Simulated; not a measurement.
# Fe4N4, PBEsol: a self-consistent calculation at fixed positions

Program: an electronic-structure code (development build), plane waves with its own PAW datasets. The cell is strained, with displaced atoms. It was generated, and needn't be a real material.

## Input

Lengths are in Å, energies in eV and positions fractional. Keys for the starting density, mixing and convergence are left out.

```yaml
crystal:
  lattice:
    - [-2.038971, 2.199633, 4.0564]
    - [2.162133, -1.952502, 3.994415]
    - [2.217978, 2.193494, 0.092574]
  atoms:
    - { symbol: Fe, position: [0.983688, 0.02519, 0.997213] }
    - { symbol: Fe, position: [0.984238, 0.538034, 0.484805] }
    - { symbol: Fe, position: [0.495904, 0.016744, 0.543203] }
    - { symbol: Fe, position: [0.537287, 0.504962, 0.993609] }
    - { symbol: "N", position: [0.118101, 0.125603, 0.514542] }
    - { symbol: "N", position: [0.133216, 0.624965, 0.014427] }
    - { symbol: "N", position: [0.619287, 0.139471, 0.992733] }
    - { symbol: "N", position: [0.613773, 0.646305, 0.461942] }
kpoints:
  mp_grid: { grid: [4, 4, 6], shift: [0.0, 0.5, 0.0] }
magnetization:
  spin_polarized: false
scf:
  occupations: { method: fermi_dirac }
  lower_state_search: "off"
hamiltonian:
  pseudopotentials: { kind: paw }
  xc: pbesol
basis:
  ecutwfc: 420
```

## Result

- Free energy: -19310.7945 eV per cell, -2413.8493 eV per atom (its zero depends on the PAW datasets)
- Energy extrapolated to zero smearing: -19310.6991 eV per cell
- Valence electrons: 84
- k-points at the start of the run: 48
- Spin: not polarised

Electrons near each atom are the smooth valence density's integral over a sphere (radii in Å: Fe 1.40, N 1.02). The spheres may overlap, only waves up to 11 Å⁻¹ are summed, and the values aren't ionic charges.

| Atom | Electrons |
|---|---|
| Fe 1 | 17.28 |
| Fe 2 | 17.13 |
| Fe 3 | 17.25 |
| Fe 4 | 17.38 |
| N 5 | 5.08 |
| N 6 | 5.04 |
| N 7 | 5.27 |
| N 8 | 5.25 |

Long-wave Fourier components of the smooth valence density, as the integral over the cell of the density times exp(-iG·r), in electrons:

| h k l | d, Å | Re | Im |
|---|---|---|---|
| 1 0 0 | 4.810 | -0.09 | 5.26 |
| 0 1 0 | 4.710 | 0.27 | 0.17 |
| 1 1 0 | 4.019 | 0.03 | -1.30 |
| 0 0 1 | 3.115 | 0.57 | 2.02 |
| 1 -1 0 | 2.953 | 0.07 | -4.00 |
| 0 1 1 | 2.655 | 1.03 | 1.32 |
| 1 0 1 | 2.647 | 0.17 | -0.91 |
| 1 0 -1 | 2.583 | -0.63 | 6.20 |
| 0 1 -1 | 2.544 | -2.10 | -7.47 |
| 1 1 1 | 2.540 | 40.2 | 4.82 |
| 2 1 0 | 2.460 | 1.52 | 4.83 |
| 1 2 0 | 2.420 | 0.22 | -1.70 |
| 2 0 0 | 2.405 | 38.4 | -10.7 |
| 1 1 -1 | 2.391 | 38.8 | 6.46 |

This state isn't known to be the ground state. Spin polarisation was switched off, and a magnetic state may lie much lower.
